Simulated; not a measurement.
# Tl2Au5GeRb4, a composed functional: a self-consistent calculation at fixed positions

Program: an electronic-structure code (development build), plane waves with its own PAW datasets. The cell is a crystal's, with a point defect. It was generated, and needn't be a real material.

## Input

Lengths are in Å, energies in eV and positions fractional. Keys for the starting density, mixing and convergence are left out.

```yaml
crystal:
  lattice:
    - [5.591496, -0.056524, -0.119422]
    - [-0.067328, 7.115922, 0.041551]
    - [-0.190847, 0.055746, 9.001551]
  atoms:
    - { symbol: Tl, position: [0.256871, 0.547185, 0.573312] }
    - { symbol: Tl, position: [0.712445, 0.494635, 0.400097] }
    - { symbol: Au, position: [0.217756, 0.250855, 0.797728] }
    - { symbol: Au, position: [0.251392, 0.819977, 0.763377] }
    - { symbol: Au, position: [0.755039, 0.769977, 0.222362] }
    - { symbol: Au, position: [0.75343, 0.219277, 0.207071] }
    - { symbol: Au, position: [0.01035, 0.004153, 0.991921] }
    - { symbol: Ge, position: [0.461393, 0.034355, 0.995096] }
    - { symbol: Rb, position: [0.211227, 0.013475, 0.345671] }
    - { symbol: Rb, position: [0.745149, 0.994798, 0.599057] }
    - { symbol: Rb, position: [0.234837, 0.477955, 0.153675] }
    - { symbol: Rb, position: [0.781246, 0.493127, 0.863027] }
kpoints:
  mp_grid: { grid: [3, 3, 2], shift: [0.5, 0.0, 0.5] }
magnetization:
  spin_polarized: false
scf:
  occupations: { method: fermi_dirac }
  lower_state_search: "off"
hamiltonian:
  pseudopotentials: { kind: paw }
  xc:
    exchange: { pbe: { weight: 1.0, kappa: 0.979, mu: 0.1369 } }
    correlation: lyp
basis:
  ecutwfc: 420
```

## Result

- Free energy: -104721.3991 eV per cell, -8726.7833 eV per atom (its zero depends on the PAW datasets)
- Energy extrapolated to zero smearing: -104721.3096 eV per cell
- Valence electrons: 171
- k-points at the start of the run: 9
- Spin: not polarised

Electrons near each atom are the smooth valence density's integral over a sphere (radii in Å: Tl 1.40, Au 1.40, Ge 1.40, Rb 1.40). The spheres may overlap, only waves up to 11 Å⁻¹ are summed, and the values aren't ionic charges.

| Atom | Electrons |
|---|---|
| Tl 1 | 11.36 |
| Tl 2 | 11.46 |
| Au 3 | 17.84 |
| Au 4 | 17.85 |
| Au 5 | 17.87 |
| Au 6 | 17.86 |
| Au 7 | 17.85 |
| Ge 8 | 12.78 |
| Rb 9 | 7.49 |
| Rb 10 | 7.46 |
| Rb 11 | 7.49 |
| Rb 12 | 7.47 |

Long-wave Fourier components of the smooth valence density, as its integral over the cell times exp(-iG·r), in electrons:

| h k l | d, Å | Re | Im |
|---|---|---|---|
| 0 0 1 | 8.995 | 24.2 | -2.80 |
| 0 1 0 | 7.114 | 20.3 | -3.48 |
| 0 1 1 | 5.611 | 28.9 | -7.77 |
| 1 0 0 | 5.587 | 8.96 | -3.92 |
| 0 1 -1 | 5.549 | 31.3 | -14.7 |
| 1 0 -1 | 4.839 | -44.5 | -5.68 |
| 1 0 1 | 4.658 | 59.5 | -0.24 |
| 0 0 2 | 4.497 | -22.8 | 2.09 |
| 1 -1 0 | 4.436 | 6.37 | -3.85 |
| 1 1 0 | 4.354 | 6.12 | -6.43 |
| 1 -1 -1 | 4.044 | 5.36 | -2.20 |
| 1 1 -1 | 3.959 | -10.2 | -3.93 |
| 1 -1 1 | 3.915 | 4.61 | -10.9 |
| 1 1 1 | 3.879 | 0.92 | -4.74 |

This state isn't known to be the ground state.
